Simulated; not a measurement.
# PdCsCl3, PBE0: a self-consistent calculation at fixed positions

Program: an electronic-structure code (development build), plane waves with its own PAW datasets. The cell is a known structure type with other elements put in, at an estimated volume. It was generated, and needn't be a real material.

## Input

Lengths are in Å, energies in eV and positions fractional. Keys for the starting density, mixing and convergence are left out.

```yaml
crystal:
  lattice:
    - [5.27388599, 0.0, 0.0]
    - [0.0, 5.27388599, 0.0]
    - [0.0, 0.0, 5.27388599]
  atoms:
    - { symbol: Pd, position: [0.5, 0.5, 0.5] }
    - { symbol: Cs, position: [0.0, 0.0, 0.0] }
    - { symbol: Cl, position: [0.0, 0.5, 0.5] }
    - { symbol: Cl, position: [0.5, 0.0, 0.5] }
    - { symbol: Cl, position: [0.5, 0.5, 0.0] }
kpoints:
  mp_grid: { grid: [2, 2, 2], shift: [0, 0, 0] }
magnetization:
  spin_polarized: false
scf:
  occupations: { method: fermi_dirac }
hamiltonian:
  pseudopotentials: { kind: paw }
  xc: pbe0
basis:
  ecutwfc: 420
```

## Result

The hybrid ran on the mesh above. Its free energy and density were then corrected to a 4×4×4 mesh, by adding the change that a PBE run showed between the two meshes.

- Free energy: -15895.7768 eV per cell, -3179.1554 eV per atom (its zero depends on the PAW datasets)
- Valence electrons: 48
- k-points at the start of the run: 4
- Spin: not polarised

Electrons near each atom are the smooth valence density's integral over a sphere (radii in Å: Pd 1.40, Cs 1.40, Cl 1.28). The spheres may overlap, only waves up to 11 Å⁻¹ are summed, and the values aren't ionic charges.

| Atom | Electrons |
|---|---|
| Pd 1 | 16.85 |
| Cs 2 | 6.68 |
| Cl 3 | 6.16 |
| Cl 4 | 6.16 |
| Cl 5 | 6.16 |

Long-wave Fourier components of the smooth valence density, as its integral over the cell times exp(-iG·r), in electrons:

| h k l | d, Å | Re | Im |
|---|---|---|---|
| 0 0 1 | 5.274 | -14.9 | 0.00 |
| 0 1 0 | 5.274 | -14.9 | 0.00 |
| 1 0 0 | 5.274 | -14.9 | 0.00 |
| 0 1 1 | 3.729 | 13.0 | 0.00 |
| 0 1 -1 | 3.729 | 13.0 | 0.00 |
| 1 0 1 | 3.729 | 13.0 | 0.00 |
| 1 0 -1 | 3.729 | 13.0 | 0.00 |
| 1 1 0 | 3.729 | 13.0 | 0.00 |
| 1 -1 0 | 3.729 | 13.0 | 0.00 |
| 1 1 1 | 3.045 | 2.08 | 0.00 |
| 1 1 -1 | 3.045 | 2.08 | 0.00 |
| 1 -1 1 | 3.045 | 2.08 | 0.00 |
| 1 -1 -1 | 3.045 | 2.08 | 0.00 |
| 0 0 2 | 2.637 | 21.0 | 0.00 |

This state isn't known to be the ground state.
